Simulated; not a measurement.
# Cd2Rb4, a composed functional: a self-consistent calculation at fixed positions

Program: an electronic-structure code (development build), plane waves with its own PAW datasets. The cell is a known structure type with other elements put in, at an estimated volume. It was generated, and needn't be a real material.

## Input

Lengths are in Å, energies in eV and positions fractional. Keys for the starting density, mixing and convergence are left out.

```yaml
crystal:
  lattice:
    - [4.214451, 0.0, 0.0]
    - [-2.107226, 3.649824, 0.0]
    - [0.0, 0.0, 13.58763]
  atoms:
    - { symbol: Cd, position: [0.33333, 0.66667, 0.0] }
    - { symbol: Cd, position: [0.66666, 0.33333, 0.5] }
    - { symbol: Rb, position: [0.33333, 0.66667, 0.375] }
    - { symbol: Rb, position: [0.66666, 0.33333, 0.875] }
    - { symbol: Rb, position: [0.0, 0.0, 0.625] }
    - { symbol: Rb, position: [0.0, 0.0, 0.125] }
kpoints:
  mp_grid: { grid: [5, 5, 2], shift: [0.0, 0.0, 0.5] }
magnetization:
  spin_polarized: false
scf:
  occupations: { method: fermi_dirac }
  lower_state_search: "off"
hamiltonian:
  pseudopotentials: { kind: paw }
  xc: { exchange: r2scan, correlation: pbe }
basis:
  ecutwfc: 500
```

## Result

- Free energy: -29640.2565 eV per cell, -4940.0428 eV per atom (its zero depends on the PAW datasets)
- Energy extrapolated to zero smearing: -29640.2373 eV per cell
- Valence electrons: 76
- k-points at the start of the run: 5
- Spin: not polarised

Electrons near each atom are the smooth valence density's integral over a sphere (radii in Å: Cd 1.40, Rb 1.40). The spheres may overlap, only waves up to 11 Å⁻¹ are summed, and the values aren't ionic charges.

| Atom | Electrons |
|---|---|
| Cd 1 | 18.91 |
| Cd 2 | 18.91 |
| Rb 3 | 7.58 |
| Rb 4 | 7.58 |
| Rb 5 | 7.58 |
| Rb 6 | 7.58 |

Long-wave Fourier components of the smooth valence density, as its integral over the cell times exp(-iG·r), in electrons:

| h k l | d, Å | Re | Im |
|---|---|---|---|
| 0 0 2 | 6.794 | 36.9 | 0.00 |
| 0 1 0 | 3.650 | -10.0 | 0.00 |
| 1 0 0 | 3.650 | -10.0 | 0.00 |
| 1 -1 0 | 3.650 | -10.0 | 0.00 |
| 0 1 1 | 3.525 | 6.05 | 19.6 |
| 0 1 -1 | 3.525 | -6.05 | 19.6 |
| 1 0 1 | 3.525 | -6.05 | -19.6 |
| 1 0 -1 | 3.525 | 6.05 | -19.6 |
| 1 -1 1 | 3.525 | 6.05 | 19.6 |
| 1 -1 -1 | 3.525 | -6.05 | 19.6 |
| 0 0 4 | 3.397 | 9.95 | -0.01 |
| 0 1 2 | 3.215 | -14.1 | -13.5 |
| 0 1 -2 | 3.215 | -14.1 | 13.5 |
| 1 0 2 | 3.215 | -14.1 | -13.5 |

This state isn't known to be the ground state.
